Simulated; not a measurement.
# Be4As2, r2SCAN0: a self-consistent calculation at fixed positions

Program: an electronic-structure code (development build), plane waves with its own PAW datasets. The cell is a known structure type with other elements put in, at an estimated volume. It was generated, and needn't be a real material.

## Input

Lengths are in Å, energies in eV and positions fractional. Keys for the starting density, mixing and convergence are left out.

```yaml
crystal:
  lattice:
    - [3.339438, 0.0, 0.0]
    - [0.0, 3.339438, 0.0]
    - [0.0, 0.0, 5.897167]
  atoms:
    - { symbol: Be, position: [0.0, 0.0, 0.0] }
    - { symbol: Be, position: [0.5, 0.5, 0.0] }
    - { symbol: Be, position: [0.5, 0.0, 0.675] }
    - { symbol: Be, position: [0.0, 0.5, 0.325] }
    - { symbol: As, position: [0.5, 0.0, 0.275] }
    - { symbol: As, position: [0.0, 0.5, 0.725] }
kpoints:
  mp_grid: { grid: [4, 4, 2], shift: [0, 0, 0] }
magnetization:
  spin_polarized: false
scf:
  occupations: { method: fermi_dirac }
hamiltonian:
  pseudopotentials: { kind: paw }
  xc: r2scan0
basis:
  ecutwfc: 500
```

## Result

The hybrid ran on the mesh above. Its free energy and density were then corrected to a 5×5×3 mesh, by adding the change that an r2SCAN run showed between the two meshes.

- Free energy: -10098.5816 eV per cell, -1683.0969 eV per atom (its zero depends on the PAW datasets)
- Valence electrons: 38
- k-points at the start of the run: 12
- Spin: not polarised

Electrons near each atom are the smooth valence density's integral over a sphere (radii in Å: Be 1.31, As 1.40). The spheres may overlap, only waves up to 11 Å⁻¹ are summed, and the values aren't ionic charges.

| Atom | Electrons |
|---|---|
| Be 1 | 2.25 |
| Be 2 | 2.25 |
| Be 3 | 2.06 |
| Be 4 | 2.06 |
| As 5 | 14.60 |
| As 6 | 14.60 |

Long-wave Fourier components of the smooth valence density, as its integral over the cell times exp(-iG·r), in electrons:

| h k l | d, Å | Re | Im |
|---|---|---|---|
| 0 0 1 | 5.897 | -2.57 | 0.00 |
| 0 0 2 | 2.949 | -18.6 | 0.00 |
| 0 1 1 | 2.906 | 0.00 | -18.6 |
| 0 1 -1 | 2.906 | 0.00 | 18.6 |
| 1 0 1 | 2.906 | 0.00 | 18.6 |
| 1 0 -1 | 2.906 | 0.00 | -18.6 |
| 1 1 0 | 2.361 | -16.8 | 0.00 |
| 1 -1 0 | 2.361 | -16.8 | 0.00 |
| 0 1 2 | 2.210 | 0.00 | 4.78 |
| 0 1 -2 | 2.210 | 0.00 | -4.78 |
| 1 0 2 | 2.210 | 0.00 | -4.78 |
| 1 0 -2 | 2.210 | 0.00 | 4.78 |
| 1 1 1 | 2.192 | 2.72 | 0.00 |
| 1 1 -1 | 2.192 | 2.72 | 0.00 |

This state isn't known to be the ground state.
